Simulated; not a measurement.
# Cd2Ru4O8, a composed functional: a self-consistent calculation at fixed positions

Program: an electronic-structure code (development build), plane waves with its own PAW datasets. The cell is a known structure type with other elements put in, at an estimated volume. It was generated, and needn't be a real material.

## Input

Lengths are in Å, energies in eV and positions fractional. Keys for the starting density, mixing and convergence are left out.

```yaml
crystal:
  lattice:
    - [0.0, 4.33109409, 4.33109409]
    - [4.33109409, 0.0, 4.33109409]
    - [4.33109409, 4.33109409, 0.0]
  atoms:
    - { symbol: Cd, position: [0.0, 0.0, 0.0] }
    - { symbol: Cd, position: [0.25, 0.25, 0.25] }
    - { symbol: Ru, position: [0.625, 0.625, 0.625] }
    - { symbol: Ru, position: [0.125, 0.625, 0.625] }
    - { symbol: Ru, position: [0.625, 0.625, 0.125] }
    - { symbol: Ru, position: [0.625, 0.125, 0.625] }
    - { symbol: O, position: [0.3912, 0.3912, 0.3912] }
    - { symbol: O, position: [0.4236, 0.8588, 0.8588] }
    - { symbol: O, position: [0.3912, 0.3912, 0.8264] }
    - { symbol: O, position: [0.8588, 0.4236, 0.8588] }
    - { symbol: O, position: [0.8264, 0.3912, 0.3912] }
    - { symbol: O, position: [0.8588, 0.8588, 0.8588] }
    - { symbol: O, position: [0.3912, 0.8264, 0.3912] }
    - { symbol: O, position: [0.8588, 0.8588, 0.4236] }
kpoints:
  mp_grid: { grid: [4, 4, 4], shift: [0.0, 0.0, 0.0] }
magnetization:
  spin_polarized: false
scf:
  occupations: { method: cold, width: 0.2469 }
  lower_state_search: "off"
hamiltonian:
  pseudopotentials: { kind: paw }
  xc: { exchange: rpw86, correlation: lda }
basis:
  ecutwfc: 420
```

## Result

- Free energy: -45233.1311 eV per cell, -3230.9379 eV per atom (its zero depends on the PAW datasets)
- Energy extrapolated to zero smearing: -45233.1163 eV per cell
- Valence electrons: 152
- k-points at the start of the run: 8
- Spin: not polarised

Electrons near each atom are the smooth valence density's integral over a sphere (radii in Å: Cd 1.40, Ru 1.40, O 0.95). The spheres may overlap, only waves up to 11 Å⁻¹ are summed, and the values aren't ionic charges.

| Atom | Electrons |
|---|---|
| Cd 1 | 18.97 |
| Cd 2 | 18.97 |
| Ru 3 | 15.61 |
| Ru 4 | 15.61 |
| Ru 5 | 15.61 |
| Ru 6 | 15.61 |
| O 7 | 5.80 |
| O 8 | 5.80 |
| O 9 | 5.80 |
| O 10 | 5.80 |
| O 11 | 5.80 |
| O 12 | 5.80 |
| O 13 | 5.80 |
| O 14 | 5.80 |

Long-wave Fourier components of the smooth valence density, as its integral over the cell times exp(-iG·r), in electrons:

| h k l | d, Å | Re | Im |
|---|---|---|---|
| 0 0 1 | 5.001 | -6.10 | 6.10 |
| 0 1 0 | 5.001 | -6.10 | 6.10 |
| 1 0 0 | 5.001 | -6.10 | 6.10 |
| 1 1 1 | 5.001 | -6.10 | -6.10 |
| 1 2 1 | 3.062 | 28.7 | 0.00 |
| 2 1 1 | 3.062 | 28.7 | 0.00 |
| 0 1 -1 | 3.062 | 28.7 | 0.00 |
| 1 0 -1 | 3.062 | 28.7 | 0.00 |
| 1 1 2 | 3.062 | 28.7 | 0.00 |
| 1 -1 0 | 3.062 | 28.7 | 0.00 |
| 0 1 2 | 2.612 | 22.9 | 22.9 |
| 0 2 1 | 2.612 | 22.9 | 22.9 |
| 1 0 2 | 2.612 | 22.9 | 22.9 |
| 1 1 -1 | 2.612 | 22.9 | -22.9 |

This state isn't known to be the ground state.
